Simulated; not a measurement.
# Pt4Dy2Si4, PBE: a self-consistent calculation at fixed positions

Program: an electronic-structure code (development build), plane waves with its own PAW datasets. The cell is strained, with displaced atoms. It was generated, and needn't be a real material.

## Input

Lengths are in Å, energies in eV and positions fractional. Keys for the starting density, mixing and convergence are left out.

```yaml
crystal:
  lattice:
    - [-2.019446, 6.207105, 4.801687]
    - [4.19126, 0.048962, 0.00232]
    - [2.11737, 2.167138, -4.884805]
  atoms:
    - { symbol: Pt, position: [0.384745, 0.264687, 0.867874] }
    - { symbol: Pt, position: [0.878952, 0.26082, 0.374773] }
    - { symbol: Pt, position: [0.131829, 0.769622, 0.618128] }
    - { symbol: Pt, position: [0.629503, 0.761904, 0.110259] }
    - { symbol: Dy, position: [0.001477, 0.991509, 0.991179] }
    - { symbol: Dy, position: [0.50979, 0.027755, 0.492441] }
    - { symbol: Si, position: [0.194657, 0.394819, 0.444497] }
    - { symbol: Si, position: [0.681554, 0.392056, 0.930844] }
    - { symbol: Si, position: [0.320183, 0.647321, 0.068491] }
    - { symbol: Si, position: [0.806503, 0.622428, 0.556372] }
kpoints:
  mp_grid: { grid: [3, 5, 4], shift: [0.0, 0.0, 0.0] }
magnetization:
  spin_polarized: false
scf:
  occupations: { method: fermi_dirac }
  lower_state_search: "off"
hamiltonian:
  pseudopotentials: { kind: paw }
  xc: pbe
basis:
  ecutwfc: 420
```

## Result

- Free energy: -73848.4540 eV per cell, -7384.8454 eV per atom (its zero depends on the PAW datasets)
- Energy extrapolated to zero smearing: -73847.6344 eV per cell
- Valence electrons: 128
- k-points at the start of the run: 31
- Spin: not polarised

Electrons near each atom are the smooth valence density's integral over a sphere (radii in Å: Pt 1.40, Dy 1.40, Si 1.40). The spheres may overlap, only waves up to 11 Å⁻¹ are summed, and the values aren't ionic charges.

| Atom | Electrons |
|---|---|
| Pt 1 | 17.35 |
| Pt 2 | 17.26 |
| Pt 3 | 17.25 |
| Pt 4 | 17.35 |
| Dy 5 | 17.88 |
| Dy 6 | 17.91 |
| Si 7 | 3.95 |
| Si 8 | 4.07 |
| Si 9 | 3.81 |
| Si 10 | 3.82 |

Long-wave Fourier components of the smooth valence density, as its integral over the cell times exp(-iG·r), in electrons:

| h k l | d, Å | Re | Im |
|---|---|---|---|
| 1 0 0 | 7.635 | -1.07 | 1.25 |
| 0 0 1 | 5.178 | -0.18 | 1.17 |
| 1 0 -1 | 4.864 | -25.9 | 2.15 |
| 1 0 1 | 3.873 | 22.9 | 0.47 |
| 0 1 0 | 3.851 | 24.4 | -1.34 |
| 1 -1 -1 | 3.846 | 24.8 | -1.23 |
| 2 0 0 | 3.817 | 24.5 | -2.08 |
| 0 1 1 | 3.719 | -0.11 | 4.55 |
| 1 -1 0 | 3.654 | 0.26 | -3.02 |
| 2 0 -1 | 3.502 | 0.97 | 0.09 |
| 1 1 0 | 3.257 | 1.56 | 3.40 |
| 2 -1 -1 | 3.208 | 0.14 | -0.28 |
| 1 1 1 | 2.997 | -14.1 | 2.11 |
| 2 -1 0 | 2.927 | -13.8 | -0.37 |

This state isn't known to be the ground state.
